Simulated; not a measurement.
# Tb2B4Pd4PbSe, PBE: a self-consistent calculation at fixed positions

Program: an electronic-structure code (development build), plane waves with its own PAW datasets. The cell is a stack of two films. It was generated, and needn't be a real material.

## Input

Lengths are in Å, energies in eV and positions fractional. Keys for the starting density, mixing and convergence are left out.

```yaml
crystal:
  lattice:
    - [4.894614, 0.024995, 0.000143]
    - [1.818743, 3.816114, -0.04124]
    - [0.000347, -0.132361, 12.115377]
  atoms:
    - { symbol: Tb, position: [0.783604, 0.05141, 0.103691] }
    - { symbol: Tb, position: [0.047174, 0.970347, 0.437886] }
    - { symbol: B, position: [0.137736, 0.362079, 0.23397] }
    - { symbol: B, position: [0.434363, 0.284359, 0.548383] }
    - { symbol: B, position: [0.786223, 0.543063, 0.294514] }
    - { symbol: B, position: [0.031781, 0.505492, 0.615217] }
    - { symbol: Pd, position: [0.325407, 0.788918, 0.195415] }
    - { symbol: Pd, position: [0.621837, 0.68072, 0.485352] }
    - { symbol: Pd, position: [0.19989, 0.365046, 0.022266] }
    - { symbol: Pd, position: [0.487917, 0.140295, 0.34035] }
    - { symbol: Pb, position: [0.892804, 0.643385, 0.883068] }
    - { symbol: Se, position: [0.188418, 0.990785, 0.734467] }
kpoints:
  mp_grid: { grid: [4, 5, 2], shift: [0.0, 0.0, 0.0] }
magnetization:
  spin_polarized: false
scf:
  occupations: { method: fermi_dirac }
  lower_state_search: "off"
hamiltonian:
  pseudopotentials: { kind: paw }
  xc: pbe
basis:
  ecutwfc: 420
```

## Result

- Free energy: -65764.9694 eV per cell, -5480.4141 eV per atom (its zero depends on the PAW datasets)
- Energy extrapolated to zero smearing: -65764.0912 eV per cell
- Valence electrons: 152
- k-points at the start of the run: 22
- Spin: not polarised

Electrons near each atom are the smooth valence density's integral over a sphere (radii in Å: Tb 1.40, B 1.15, Pd 1.40, Pb 1.40, Se 1.40). The spheres may overlap, only waves up to 11 Å⁻¹ are summed, and the values aren't ionic charges.

| Atom | Electrons |
|---|---|
| Tb 1 | 16.97 |
| Tb 2 | 17.01 |
| B 3 | 2.94 |
| B 4 | 2.40 |
| B 5 | 2.69 |
| B 6 | 2.31 |
| Pd 7 | 17.46 |
| Pd 8 | 17.49 |
| Pd 9 | 17.58 |
| Pd 10 | 17.61 |
| Pb 11 | 12.21 |
| Se 12 | 14.75 |

Long-wave Fourier components of the smooth valence density, as its integral over the cell times exp(-iG·r), in electrons:

| h k l | d, Å | Re | Im |
|---|---|---|---|
| 0 0 1 | 12.113 | -2.96 | -31.7 |
| 0 0 2 | 6.057 | 12.8 | 4.40 |
| 1 0 0 | 4.408 | 4.74 | -14.4 |
| 1 0 1 | 4.155 | 16.9 | 14.1 |
| 1 0 -1 | 4.129 | 13.5 | -26.1 |
| 0 0 3 | 4.038 | -10.7 | -28.4 |
| 1 1 0 | 3.816 | -4.07 | -4.97 |
| 0 1 0 | 3.806 | 25.0 | 8.38 |
| 1 1 -1 | 3.654 | -24.8 | 29.1 |
| 0 1 -1 | 3.654 | -7.76 | -0.10 |
| 1 1 1 | 3.626 | 1.43 | 13.2 |
| 0 1 1 | 3.609 | -16.1 | -22.1 |
| 1 0 2 | 3.580 | 2.30 | 18.1 |
| 1 0 -2 | 3.548 | 14.1 | 17.2 |

This state isn't known to be the ground state.
